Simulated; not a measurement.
# YCs2F6Ga, PBE0: a self-consistent calculation at fixed positions

Program: an electronic-structure code (development build), plane waves with its own PAW datasets. The cell is a known structure type with other elements put in, then strained and with its atoms displaced. It was generated, and needn't be a real material.

## Input

Lengths are in Å, energies in eV and positions fractional. Keys for the starting density, mixing and convergence are left out.

```yaml
crystal:
  lattice:
    - [3.302199, 5.623511, -0.043175]
    - [-3.185151, 5.555933, -0.013747]
    - [-0.023951, -0.026748, 5.331464]
  atoms:
    - { symbol: "Y", position: [0.015751, 0.983689, 0.502157] }
    - { symbol: Cs, position: [0.336473, 0.326245, 0.300632] }
    - { symbol: Cs, position: [0.666458, 0.672157, 0.751759] }
    - { symbol: F, position: [0.128663, 0.153173, 0.785545] }
    - { symbol: F, position: [0.715849, 0.139798, 0.751607] }
    - { symbol: F, position: [0.134971, 0.744601, 0.747626] }
    - { symbol: F, position: [0.269677, 0.848436, 0.22145] }
    - { symbol: F, position: [0.859157, 0.886021, 0.229854] }
    - { symbol: F, position: [0.88887, 0.251267, 0.240785] }
    - { symbol: Ga, position: [0.010065, 0.008777, 0.00516] }
kpoints:
  mp_grid: { grid: [2, 2, 2], shift: [0, 0, 0] }
magnetization:
  spin_polarized: false
scf:
  occupations: { method: fermi_dirac }
hamiltonian:
  pseudopotentials: { kind: paw }
  xc: pbe0
basis:
  ecutwfc: 420
```

## Result

The hybrid ran on the mesh above. Its free energy and density were then corrected to a 3×3×4 mesh, by adding the change that a PBE run showed between the two meshes.

- Free energy: -23839.3347 eV per cell, -2383.9335 eV per atom (its zero depends on the PAW datasets)
- Valence electrons: 84
- k-points at the start of the run: 8
- Spin: not polarised

Electrons near each atom are the smooth valence density's integral over a sphere (radii in Å: Y 1.40, Cs 1.40, F 0.96, Ga 1.40). The spheres may overlap, only waves up to 11 Å⁻¹ are summed, and the values aren't ionic charges.

| Atom | Electrons |
|---|---|
| Y 1 | 9.84 |
| Cs 2 | 6.70 |
| Cs 3 | 6.70 |
| F 4 | 6.81 |
| F 5 | 6.77 |
| F 6 | 6.89 |
| F 7 | 6.82 |
| F 8 | 6.82 |
| F 9 | 6.86 |
| Ga 10 | 13.42 |

Long-wave Fourier components of the smooth valence density, as its integral over the cell times exp(-iG·r), in electrons:

| h k l | d, Å | Re | Im |
|---|---|---|---|
| 1 0 0 | 5.661 | 29.4 | -1.92 |
| 1 1 0 | 5.589 | 29.6 | -0.87 |
| 0 1 0 | 5.560 | 30.4 | -0.65 |
| 0 0 1 | 5.331 | 5.05 | 0.16 |
| 1 0 -1 | 3.906 | 7.72 | 1.39 |
| 1 1 -1 | 3.877 | 3.31 | -2.57 |
| 1 0 1 | 3.857 | 3.71 | -1.02 |
| 0 1 1 | 3.853 | 4.76 | -1.39 |
| 0 1 -1 | 3.843 | 7.49 | 1.08 |
| 1 1 1 | 3.838 | 6.24 | -5.43 |
| 2 1 0 | 3.260 | 14.4 | -4.65 |
| 1 -1 0 | 3.243 | 15.0 | 1.17 |
| 1 2 0 | 3.202 | 15.3 | 2.73 |
| 2 0 0 | 2.831 | -0.03 | -3.09 |

This state isn't known to be the ground state.
